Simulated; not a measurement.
# MnO2H2, B3LYP: a self-consistent calculation at fixed positions

Program: an electronic-structure code (development build), plane waves with its own PAW datasets. The cell is a known structure type with other elements put in, at an estimated volume. It was generated, and needn't be a real material.

## Input

Lengths are in Å, energies in eV and positions fractional. Keys for the starting density, mixing and convergence are left out.

```yaml
crystal:
  lattice:
    - [3.172363, 0.0, 0.0]
    - [-1.586181, 2.747349, 0.0]
    - [0.0, 0.0, 4.673117]
  atoms:
    - { symbol: Mn, position: [0.0, 0.0, 0.0], spin: 4.5 }
    - { symbol: O, position: [0.3333, 0.6667, 0.2153], spin: 0.0 }
    - { symbol: O, position: [0.6667, 0.3333, 0.7847], spin: 0.0 }
    - { symbol: H, position: [0.3333, 0.6667, 0.4537], spin: 0.0 }
    - { symbol: H, position: [0.6667, 0.3333, 0.5463], spin: 0.0 }
kpoints:
  mp_grid: { grid: [7, 7, 4], shift: [0, 0, 0] }
magnetization:
  spin_polarized: true
scf:
  occupations: { method: fermi_dirac }
hamiltonian:
  pseudopotentials: { kind: paw }
  xc: b3lyp
basis:
  ecutwfc: 420
```

## Result

- Free energy: -5076.2349 eV per cell, -1015.2470 eV per atom (its zero depends on the PAW datasets)
- Energy extrapolated to zero smearing: -5076.2349 eV per cell
- Valence electrons: 29
- k-points at the start of the run: 60
- Spin: collinear
- Total spin moment of the cell: about 5.0 μB

Electrons near each atom are the smooth valence density's integral over a sphere (radii in Å: Mn 1.40, O 0.95, H 0.66). The spheres may overlap, only waves up to 11 Å⁻¹ are summed, and the values aren't ionic charges. The spin moments are the program's own, from other spheres that don't overlap.

| Atom | Electrons | Spin moment, μB |
|---|---|---|
| Mn 1 | 14.55 | 4.15 |
| O 2 | 5.82 | 0.07 |
| O 3 | 5.82 | 0.07 |
| H 4 | 0.76 | 0.01 |
| H 5 | 0.76 | 0.01 |

Long-wave Fourier components of the smooth valence density, as its integral over the cell times exp(-iG·r), in electrons:

| h k l | d, Å | Re | Im |
|---|---|---|---|
| 0 0 1 | 4.673 | 13.5 | 0.00 |
| 0 1 0 | 2.747 | 5.14 | 0.00 |
| 1 0 0 | 2.747 | 5.14 | 0.00 |
| 1 -1 0 | 2.747 | 5.13 | 0.00 |
| 0 1 1 | 2.368 | 15.0 | 0.00 |
| 0 1 -1 | 2.368 | 1.92 | 0.00 |
| 1 0 1 | 2.368 | 1.92 | 0.00 |
| 1 0 -1 | 2.368 | 15.0 | 0.00 |
| 1 -1 1 | 2.368 | 15.0 | 0.00 |
| 1 -1 -1 | 2.368 | 1.92 | 0.00 |
| 0 0 2 | 2.337 | 2.60 | 0.00 |
| 0 1 2 | 1.780 | 10.5 | 0.00 |
| 0 1 -2 | 1.780 | 7.27 | 0.00 |
| 1 0 2 | 1.780 | 7.27 | 0.00 |

This state isn't known to be the ground state.
